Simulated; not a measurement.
# SiI2, PBE: a self-consistent calculation at fixed positions

Program: an electronic-structure code (development build), plane waves with its own PAW datasets. The cell is a known structure type with other elements put in, at an estimated volume. It was generated, and needn't be a real material.

## Input

Lengths are in Å, energies in eV and positions fractional. Keys for the starting density, mixing and convergence are left out.

```yaml
crystal:
  lattice:
    - [2.116529, 3.665934, 0.0]
    - [-2.116529, 3.665934, 0.0]
    - [0.0, 0.0, 6.855202]
  atoms:
    - { symbol: Si, position: [0.0, 0.0, 0.0] }
    - { symbol: I, position: [0.3333, 0.3334, 0.25] }
    - { symbol: I, position: [0.6667, 0.6666, 0.75] }
kpoints:
  mp_grid: { grid: [5, 5, 3], shift: [0.0, 0.0, 0.5] }
magnetization:
  spin_polarized: false
scf:
  occupations: { method: fermi_dirac }
  lower_state_search: "off"
hamiltonian:
  pseudopotentials: { kind: paw }
  xc: pbe
basis:
  ecutwfc: 420
```

## Result

- Free energy: -15661.8061 eV per cell, -5220.6020 eV per atom (its zero depends on the PAW datasets)
- Energy extrapolated to zero smearing: -15661.8061 eV per cell
- Valence electrons: 38
- k-points at the start of the run: 24
- Spin: not polarised

Electrons near each atom are the smooth valence density's integral over a sphere (radii in Å: Si 1.40, I 1.40). The spheres may overlap, only waves up to 11 Å⁻¹ are summed, and the values aren't ionic charges.

| Atom | Electrons |
|---|---|
| Si 1 | 2.73 |
| I 2 | 15.04 |
| I 3 | 15.04 |

Long-wave Fourier components of the smooth valence density, as its integral over the cell times exp(-iG·r), in electrons:

| h k l | d, Å | Re | Im |
|---|---|---|---|
| 0 0 1 | 6.855 | 3.01 | 0.00 |
| 0 1 0 | 3.666 | -10.2 | 0.00 |
| 1 0 0 | 3.666 | -10.2 | 0.00 |
| 1 1 0 | 3.666 | -10.2 | 0.00 |
| 0 0 2 | 3.428 | -21.1 | 0.00 |
| 0 1 1 | 3.233 | -17.4 | 0.00 |
| 0 1 -1 | 3.233 | 19.7 | 0.00 |
| 1 0 1 | 3.233 | -17.4 | 0.00 |
| 1 0 -1 | 3.233 | 19.7 | 0.00 |
| 1 1 1 | 3.233 | 19.7 | 0.00 |
| 1 1 -1 | 3.233 | -17.4 | 0.00 |
| 0 1 2 | 2.504 | 8.93 | 0.00 |
| 0 1 -2 | 2.504 | 9.01 | 0.00 |
| 1 0 2 | 2.504 | 8.92 | 0.00 |

This state isn't known to be the ground state.
